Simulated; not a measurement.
# Si2TbAu2, PBE: a self-consistent calculation at fixed positions

Program: an electronic-structure code (development build), plane waves with its own PAW datasets. The cell is a known structure type with other elements put in, then strained and with its atoms displaced. It was generated, and needn't be a real material.

## Input

Lengths are in Å, energies in eV and positions fractional. Keys for the starting density, mixing and convergence are left out.

```yaml
crystal:
  lattice:
    - [0.003786, 4.163912, -0.011122]
    - [4.174025, 0.003786, -0.005023]
    - [2.095345, 2.098108, -5.342825]
  atoms:
    - { symbol: Si, position: [0.385998, 0.361009, 0.239833] }
    - { symbol: Si, position: [0.600758, 0.549006, 0.804713] }
    - { symbol: Tb, position: [0.97252, 0.992155, 0.033259] }
    - { symbol: Au, position: [0.708229, 0.261889, 0.522129] }
    - { symbol: Au, position: [0.272425, 0.730296, 0.536619] }
kpoints:
  mp_grid: { grid: [5, 5, 4], shift: [0.5, 0.0, 0.5] }
magnetization:
  spin_polarized: false
scf:
  occupations: { method: fermi_dirac }
  lower_state_search: "off"
hamiltonian:
  pseudopotentials: { kind: paw }
  xc: pbe
basis:
  ecutwfc: 420
```

## Result

- Free energy: -37511.3292 eV per cell, -7502.2658 eV per atom (its zero depends on the PAW datasets)
- Energy extrapolated to zero smearing: -37510.9085 eV per cell
- Valence electrons: 65
- k-points at the start of the run: 50
- Spin: not polarised

Electrons near each atom are the smooth valence density's integral over a sphere (radii in Å: Si 1.40, Tb 1.40, Au 1.40). The spheres may overlap, only waves up to 11 Å⁻¹ are summed, and the values aren't ionic charges.

| Atom | Electrons |
|---|---|
| Si 1 | 3.58 |
| Si 2 | 3.72 |
| Tb 3 | 16.86 |
| Au 4 | 18.11 |
| Au 5 | 18.07 |

Long-wave Fourier components of the smooth valence density, as its integral over the cell times exp(-iG·r), in electrons:

| h k l | d, Å | Re | Im |
|---|---|---|---|
| 0 0 1 | 5.335 | -15.1 | 2.47 |
| 0 1 1 | 3.890 | 12.4 | -2.84 |
| 1 0 1 | 3.886 | 17.7 | -1.05 |
| 0 1 0 | 3.884 | 7.95 | -0.29 |
| 1 0 0 | 3.872 | 4.99 | 1.91 |
| 1 1 1 | 2.950 | -9.26 | 2.83 |
| 1 -1 0 | 2.945 | -8.69 | 0.10 |
| 1 0 2 | 2.712 | 5.19 | -0.89 |
| 0 1 2 | 2.710 | 10.6 | -3.81 |
| 0 1 -1 | 2.704 | 13.8 | 3.55 |
| 1 0 -1 | 2.697 | 13.7 | 4.88 |
| 0 0 2 | 2.667 | 27.7 | -11.4 |
| 1 1 2 | 2.588 | 29.2 | -7.56 |
| 1 -1 1 | 2.581 | 29.2 | -3.80 |

This state isn't known to be the ground state.
